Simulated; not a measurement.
# Sr2B2Cl2, a composed functional: a self-consistent calculation at fixed positions

Program: an electronic-structure code (development build), plane waves with its own PAW datasets. The cell is a known structure type with other elements put in, then strained and with its atoms displaced. It was generated, and needn't be a real material.

## Input

Lengths are in Å, energies in eV and positions fractional. Keys for the starting density, mixing and convergence are left out.

```yaml
crystal:
  lattice:
    - [4.174441, -0.00066, -0.026931]
    - [-0.00066, 4.102581, 0.106778]
    - [-0.045724, 0.181289, 7.050191]
  atoms:
    - { symbol: Sr, position: [0.999732, 0.491103, 0.199924] }
    - { symbol: Sr, position: [0.507782, 0.9978, 0.799003] }
    - { symbol: B, position: [0.997477, 0.013947, 0.998553] }
    - { symbol: B, position: [0.493393, 0.494112, 0.000718] }
    - { symbol: Cl, position: [0.998916, 0.500395, 0.662397] }
    - { symbol: Cl, position: [0.499039, 0.004147, 0.338369] }
kpoints:
  mp_grid: { grid: [3, 3, 2], shift: [0, 0, 0] }
magnetization:
  spin_polarized: false
scf:
  occupations: { method: fermi_dirac, width: 0.0279 }
hamiltonian:
  pseudopotentials: { kind: paw }
  xc:
    exchange: pbe
    correlation: pbe
    exx: { coeff: 0.156, omega: 0.134 }
basis:
  ecutwfc: 420
```

## Result

The hybrid ran on the mesh above. Its free energy and density were then corrected to a 4×5×3 mesh, by adding the change that a PBE run showed between the two meshes.

- Free energy: -9561.6363 eV per cell, -1593.6061 eV per atom (its zero depends on the PAW datasets)
- Valence electrons: 40
- k-points at the start of the run: 10
- Spin: not polarised

Electrons near each atom are the smooth valence density's integral over a sphere (radii in Å: Sr 1.40, B 1.15, Cl 1.28). The spheres may overlap, only waves up to 11 Å⁻¹ are summed, and the values aren't ionic charges.

| Atom | Electrons |
|---|---|
| Sr 1 | 8.28 |
| Sr 2 | 8.28 |
| B 3 | 2.38 |
| B 4 | 2.38 |
| Cl 5 | 6.22 |
| Cl 6 | 6.22 |

Long-wave Fourier components of the smooth valence density, as its integral over the cell times exp(-iG·r), in electrons:

| h k l | d, Å | Re | Im |
|---|---|---|---|
| 0 0 1 | 7.043 | 3.92 | 0.04 |
| 1 0 0 | 4.174 | 0.01 | 0.29 |
| 0 1 0 | 4.098 | 0.00 | -0.61 |
| 0 1 1 | 3.625 | -0.54 | 3.06 |
| 1 0 -1 | 3.611 | 0.36 | 3.28 |
| 1 0 1 | 3.571 | -0.24 | -3.15 |
| 0 0 2 | 3.521 | -9.17 | -0.03 |
| 0 1 -1 | 3.465 | 0.41 | -3.36 |
| 1 1 0 | 2.925 | -13.5 | -0.04 |
| 1 -1 0 | 2.924 | -13.5 | 0.52 |
| 1 -1 -1 | 2.746 | 2.88 | 0.35 |
| 0 1 2 | 2.742 | -0.09 | 10.3 |
| 1 1 1 | 2.728 | 2.45 | -0.07 |
| 1 0 -2 | 2.709 | 0.07 | 9.89 |

This state isn't known to be the ground state.
